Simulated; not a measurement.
# Al2Au4O8, a composed functional: a self-consistent calculation at fixed positions

Program: an electronic-structure code (development build), plane waves with its own PAW datasets. The cell is a known structure type with other elements put in, at an estimated volume, with no exact symmetry. It was generated, and needn't be a real material.

## Input

Lengths are in Å, energies in eV and positions fractional. Keys for the starting density, mixing and convergence are left out.

```yaml
crystal:
  lattice:
    - [0.0740211, 5.91330214, -0.03585358]
    - [5.95207972, 0.0740211, -0.00291794]
    - [3.01537698, 3.02224308, -4.76703403]
  atoms:
    - { symbol: Al, position: [0.381224, 0.140789, 0.728605] }
    - { symbol: Al, position: [0.61126, 0.867578, 0.289004] }
    - { symbol: Au, position: [0.51455, 0.478741, 0.994779] }
    - { symbol: Au, position: [0.99387, 0.472458, 0.516489] }
    - { symbol: Au, position: [0.032237, 0.487436, 0.016282] }
    - { symbol: Au, position: [0.017326, 0.984589, 0.485133] }
    - { symbol: O, position: [0.332809, 0.501409, 0.32111] }
    - { symbol: O, position: [0.97205, 0.302879, 0.845451] }
    - { symbol: O, position: [0.820752, 0.219413, 0.33132] }
    - { symbol: O, position: [0.648448, 0.824915, 0.885479] }
    - { symbol: O, position: [0.687463, 0.528015, 0.655857] }
    - { symbol: O, position: [0.026539, 0.724016, 0.150274] }
    - { symbol: O, position: [0.182028, 0.829503, 0.660655] }
    - { symbol: O, position: [0.304613, 0.139732, 0.162997] }
kpoints:
  mp_grid: { grid: [4, 4, 4], shift: [0.0, 0.0, 0.0] }
magnetization:
  spin_polarized: false
scf:
  occupations: { method: fermi_dirac }
  lower_state_search: "off"
hamiltonian:
  pseudopotentials: { kind: paw }
  xc: { exchange: rpbe, correlation: lyp }
basis:
  ecutwfc: 420
```

## Result

- Free energy: -58209.6394 eV per cell, -4157.8314 eV per atom (its zero depends on the PAW datasets)
- Energy extrapolated to zero smearing: -58209.5532 eV per cell
- Valence electrons: 130
- k-points at the start of the run: 36
- Spin: not polarised

Electrons near each atom are the smooth valence density's integral over a sphere (radii in Å: Al 1.40, Au 1.40, O 0.95). The spheres may overlap, only waves up to 11 Å⁻¹ are summed, and the values aren't ionic charges.

| Atom | Electrons |
|---|---|
| Al 1 | 1.54 |
| Al 2 | 1.53 |
| Au 3 | 19.23 |
| Au 4 | 19.84 |
| Au 5 | 19.16 |
| Au 6 | 19.29 |
| O 7 | 5.97 |
| O 8 | 5.84 |
| O 9 | 6.02 |
| O 10 | 5.69 |
| O 11 | 6.15 |
| O 12 | 5.70 |
| O 13 | 5.91 |
| O 14 | 6.04 |

Long-wave Fourier components of the smooth valence density, as its integral over the cell times exp(-iG·r), in electrons:

| h k l | d, Å | Re | Im |
|---|---|---|---|
| 1 0 1 | 5.046 | -35.4 | -2.40 |
| 0 1 1 | 5.044 | -30.9 | -3.26 |
| 0 1 0 | 5.040 | -32.7 | -3.19 |
| 1 0 0 | 4.991 | 33.9 | -3.28 |
| 0 0 1 | 4.747 | 1.81 | -2.34 |
| 1 1 1 | 4.247 | 1.52 | 3.64 |
| 1 -1 0 | 4.143 | -1.11 | -1.27 |
| 1 1 2 | 3.180 | -1.82 | 7.13 |
| 1 1 0 | 3.151 | 2.22 | -4.86 |
| 1 -1 1 | 3.134 | 2.18 | 2.18 |
| 1 -1 -1 | 3.109 | 1.57 | 4.26 |
| 0 2 1 | 2.975 | -19.3 | -0.64 |
| 2 0 1 | 2.956 | 19.8 | -5.49 |
| 1 0 2 | 2.804 | 10.3 | -3.74 |

This state isn't known to be the ground state.
